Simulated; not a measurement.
# Si2Cu2Pr2ClNa2S4Yb, PBE: a self-consistent calculation at fixed positions

Program: an electronic-structure code (development build), plane waves with its own PAW datasets. The cell is a stack of two films. It was generated, and needn't be a real material.

## Input

Lengths are in Å, energies in eV and positions fractional. Keys for the starting density, mixing and convergence are left out.

```yaml
crystal:
  lattice:
    - [4.148485, 0.001746, -0.034462]
    - [0.00365, 8.857932, -0.181021]
    - [-0.071229, -0.179029, 8.790091]
  atoms:
    - { symbol: Si, position: [0.818204, 0.757975, 0.325858] }
    - { symbol: Si, position: [0.816271, 0.258087, 0.067023] }
    - { symbol: Cu, position: [0.823431, 0.266927, 0.331253] }
    - { symbol: Cu, position: [0.810961, 0.760128, 0.073971] }
    - { symbol: Pr, position: [0.339823, 0.009946, 0.200259] }
    - { symbol: Pr, position: [0.308136, 0.517291, 0.199167] }
    - { symbol: Cl, position: [0.329592, 0.220749, 0.592623] }
    - { symbol: Na, position: [0.817578, 0.446831, 0.844555] }
    - { symbol: Na, position: [0.825399, 0.995915, 0.849806] }
    - { symbol: S, position: [0.32376, 0.566762, 0.84582] }
    - { symbol: S, position: [0.832825, 0.569348, 0.59651] }
    - { symbol: S, position: [0.330091, 0.873054, 0.845182] }
    - { symbol: S, position: [0.819201, 0.878428, 0.594975] }
    - { symbol: Yb, position: [0.347377, 0.721215, 0.591654] }
kpoints:
  mp_grid: { grid: [4, 2, 2], shift: [0.0, 0.5, 0.0] }
magnetization:
  spin_polarized: false
scf:
  occupations: { method: fermi_dirac }
  lower_state_search: "off"
hamiltonian:
  pseudopotentials: { kind: paw }
  xc: pbe
basis:
  ecutwfc: 420
```

## Result

- Free energy: -49848.2456 eV per cell, -3560.5890 eV per atom (its zero depends on the PAW datasets)
- Energy extrapolated to zero smearing: -49847.6353 eV per cell
- Valence electrons: 145
- k-points at the start of the run: 8
- Spin: not polarised

Electrons near each atom are the smooth valence density's integral over a sphere (radii in Å: Si 1.40, Cu 1.40, Pr 1.40, Cl 1.28, Na 1.40, S 1.32, Yb 1.40). The spheres may overlap, only waves up to 11 Å⁻¹ are summed, and the values aren't ionic charges.

| Atom | Electrons |
|---|---|
| Si 1 | 3.27 |
| Si 2 | 3.12 |
| Cu 3 | 18.24 |
| Cu 4 | 18.38 |
| Pr 5 | 10.31 |
| Pr 6 | 10.32 |
| Cl 7 | 6.09 |
| Na 8 | 8.75 |
| Na 9 | 8.72 |
| S 10 | 5.28 |
| S 11 | 5.37 |
| S 12 | 5.32 |
| S 13 | 5.39 |
| Yb 14 | 22.48 |

Long-wave Fourier components of the smooth valence density, as its integral over the cell times exp(-iG·r), in electrons:

| h k l | d, Å | Re | Im |
|---|---|---|---|
| 0 1 0 | 8.852 | -5.38 | 26.1 |
| 0 0 1 | 8.784 | -1.32 | -5.27 |
| 0 1 -1 | 6.366 | 24.1 | 6.52 |
| 0 1 1 | 6.112 | -14.9 | 3.16 |
| 0 2 0 | 4.426 | -24.9 | 1.48 |
| 0 0 2 | 4.392 | -7.30 | -17.7 |
| 1 0 0 | 4.148 | 0.95 | 12.7 |
| 0 2 -1 | 4.019 | 21.9 | -2.29 |
| 0 1 -2 | 4.000 | -37.6 | 21.1 |
| 0 2 1 | 3.889 | 23.3 | 20.6 |
| 0 1 2 | 3.872 | 38.6 | 22.2 |
| 1 0 -1 | 3.775 | -0.52 | 24.0 |
| 1 1 0 | 3.757 | 12.7 | -7.89 |
| 1 -1 0 | 3.756 | -12.6 | 12.8 |

This state isn't known to be the ground state.
